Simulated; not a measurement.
# LuMn6Ge6Si, PBE: a self-consistent calculation at fixed positions

Program: an electronic-structure code (development build), plane waves with its own PAW datasets. The cell is a crystal's, with a point defect. It was generated, and needn't be a real material.

## Input

Lengths are in Å, energies in eV and positions fractional. Keys for the starting density, mixing and convergence are left out.

```yaml
crystal:
  lattice:
    - [5.339874, -0.031203, 0.028164]
    - [-2.69696, 4.605366, -0.030776]
    - [0.043967, -0.030092, 8.228998]
  atoms:
    - { symbol: Lu, position: [0.998582, 0.011566, 0.010146] }
    - { symbol: Mn, position: [0.476221, 0.982607, 0.239481] }
    - { symbol: Mn, position: [0.5093, 0.504403, 0.257301] }
    - { symbol: Mn, position: [0.006111, 0.480756, 0.234915] }
    - { symbol: Mn, position: [0.994659, 0.514695, 0.754602] }
    - { symbol: Mn, position: [0.524034, 0.512445, 0.745239] }
    - { symbol: Mn, position: [0.52184, 0.015997, 0.748872] }
    - { symbol: Ge, position: [0.324011, 0.647859, 0.514768] }
    - { symbol: Ge, position: [0.646957, 0.318809, 0.515771] }
    - { symbol: Ge, position: [0.342966, 0.665716, 0.997181] }
    - { symbol: Ge, position: [0.672689, 0.344993, 0.996196] }
    - { symbol: Ge, position: [0.979919, 0.979629, 0.346253] }
    - { symbol: Ge, position: [0.018893, 0.003003, 0.649859] }
    - { symbol: Si, position: [0.264567, 0.272365, 0.481425] }
kpoints:
  mp_grid: { grid: [4, 4, 3], shift: [0.0, 0.0, 0.0] }
magnetization:
  spin_polarized: false
scf:
  occupations: { method: fermi_dirac }
  lower_state_search: "off"
hamiltonian:
  pseudopotentials: { kind: paw }
  xc: pbe
basis:
  ecutwfc: 420
```

## Result

- Free energy: -64521.3838 eV per cell, -4608.6703 eV per atom (its zero depends on the PAW datasets)
- Energy extrapolated to zero smearing: -64521.0101 eV per cell
- Valence electrons: 203
- k-points at the start of the run: 26
- Spin: not polarised

Electrons near each atom are the smooth valence density's integral over a sphere (radii in Å: Lu 1.40, Mn 1.40, Ge 1.40, Si 1.40). The spheres may overlap, only waves up to 11 Å⁻¹ are summed, and the values aren't ionic charges.

| Atom | Electrons |
|---|---|
| Lu 1 | 22.89 |
| Mn 2 | 14.61 |
| Mn 3 | 14.89 |
| Mn 4 | 14.61 |
| Mn 5 | 14.76 |
| Mn 6 | 14.87 |
| Mn 7 | 14.74 |
| Ge 8 | 13.68 |
| Ge 9 | 13.64 |
| Ge 10 | 13.22 |
| Ge 11 | 13.23 |
| Ge 12 | 13.53 |
| Ge 13 | 13.46 |
| Si 14 | 6.17 |

Long-wave Fourier components of the smooth valence density, as its integral over the cell times exp(-iG·r), in electrons:

| h k l | d, Å | Re | Im |
|---|---|---|---|
| 0 0 1 | 8.229 | 6.48 | 1.09 |
| 1 -1 0 | 4.639 | -0.11 | 0.01 |
| 1 0 0 | 4.592 | -5.46 | -0.21 |
| 0 1 0 | 4.589 | -6.09 | -2.36 |
| 0 0 2 | 4.114 | -13.9 | -8.63 |
| 1 -1 1 | 4.063 | 5.87 | -0.75 |
| 0 1 -1 | 4.021 | 6.15 | 4.11 |
| 1 0 1 | 4.019 | 5.72 | 0.93 |
| 1 -1 -1 | 4.019 | -2.42 | 5.43 |
| 1 0 -1 | 4.001 | 12.7 | 6.22 |
| 0 1 1 | 3.996 | 7.31 | -1.24 |
| 1 -1 2 | 3.098 | 14.6 | 5.58 |
| 0 1 -2 | 3.075 | 12.9 | -2.93 |
| 1 0 2 | 3.073 | 9.09 | -4.75 |

This state isn't known to be the ground state.
